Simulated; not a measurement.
# Ba4Cu2Br2O4, PBE: a self-consistent calculation at fixed positions

Program: an electronic-structure code (development build), plane waves with its own PAW datasets. The cell is strained, with displaced atoms. It was generated, and needn't be a real material.

## Input

Lengths are in Å, energies in eV and positions fractional. Keys for the starting density, mixing and convergence are left out.

```yaml
crystal:
  lattice:
    - [6.367805, 3.64067, -0.00634]
    - [-2.130138, 3.653723, 0.004058]
    - [-2.138279, 1.223941, 9.70706]
  atoms:
    - { symbol: Ba, position: [0.372036, 0.923438, 0.234161] }
    - { symbol: Ba, position: [0.884909, 0.383163, 0.245734] }
    - { symbol: Ba, position: [0.147408, 0.63199, 0.762602] }
    - { symbol: Ba, position: [0.627591, 0.133191, 0.753786] }
    - { symbol: Cu, position: [0.251084, 0.247553, 0.502367] }
    - { symbol: Cu, position: [0.742597, 0.774786, 0.491556] }
    - { symbol: Br, position: [0.012837, 0.992566, 0.996413] }
    - { symbol: Br, position: [0.500456, 0.487649, 0.99319] }
    - { symbol: O, position: [0.213995, 0.361913, 0.31563] }
    - { symbol: O, position: [0.729678, 0.850804, 0.305026] }
    - { symbol: O, position: [0.26964, 0.127021, 0.682416] }
    - { symbol: O, position: [0.795236, 0.675206, 0.669317] }
kpoints:
  mp_grid: { grid: [3, 4, 2], shift: [0.5, 0.0, 0.5] }
magnetization:
  spin_polarized: false
scf:
  occupations: { method: fermi_dirac }
  lower_state_search: "off"
hamiltonian:
  pseudopotentials: { kind: paw }
  xc: pbe
basis:
  ecutwfc: 420
```

## Result

- Free energy: -44898.9614 eV per cell, -3741.5801 eV per atom (its zero depends on the PAW datasets)
- Energy extrapolated to zero smearing: -44898.9614 eV per cell
- Valence electrons: 116
- k-points at the start of the run: 12
- Spin: not polarised

Electrons near each atom are the smooth valence density's integral over a sphere (radii in Å: Ba 1.40, Cu 1.40, Br 1.40, O 0.95). The spheres may overlap, only waves up to 11 Å⁻¹ are summed, and the values aren't ionic charges.

| Atom | Electrons |
|---|---|
| Ba 1 | 7.41 |
| Ba 2 | 7.45 |
| Ba 3 | 7.48 |
| Ba 4 | 7.38 |
| Cu 5 | 19.29 |
| Cu 6 | 19.35 |
| Br 7 | 6.13 |
| Br 8 | 6.15 |
| O 9 | 5.68 |
| O 10 | 5.67 |
| O 11 | 5.73 |
| O 12 | 5.68 |

Long-wave Fourier components of the smooth valence density, as its integral over the cell times exp(-iG·r), in electrons:

| h k l | d, Å | Re | Im |
|---|---|---|---|
| 0 0 1 | 9.704 | -31.6 | -0.71 |
| 1 0 0 | 7.276 | 0.26 | -1.67 |
| 1 0 -1 | 6.211 | -1.99 | -0.26 |
| 1 0 1 | 5.497 | 2.08 | -1.97 |
| 0 0 2 | 4.852 | 4.14 | 0.40 |
| 1 0 -2 | 4.296 | 0.01 | 0.16 |
| 0 1 1 | 4.134 | -3.02 | 0.34 |
| 0 1 0 | 4.131 | 4.53 | -0.31 |
| 1 0 2 | 3.820 | -2.77 | 0.58 |
| 1 -1 -1 | 3.649 | -42.1 | -2.57 |
| 2 0 0 | 3.638 | -43.3 | -1.28 |
| 1 1 0 | 3.622 | -42.1 | 2.64 |
| 1 -1 0 | 3.563 | 33.8 | 1.03 |
| 2 0 -1 | 3.558 | 34.8 | 0.58 |

This state isn't known to be the ground state.
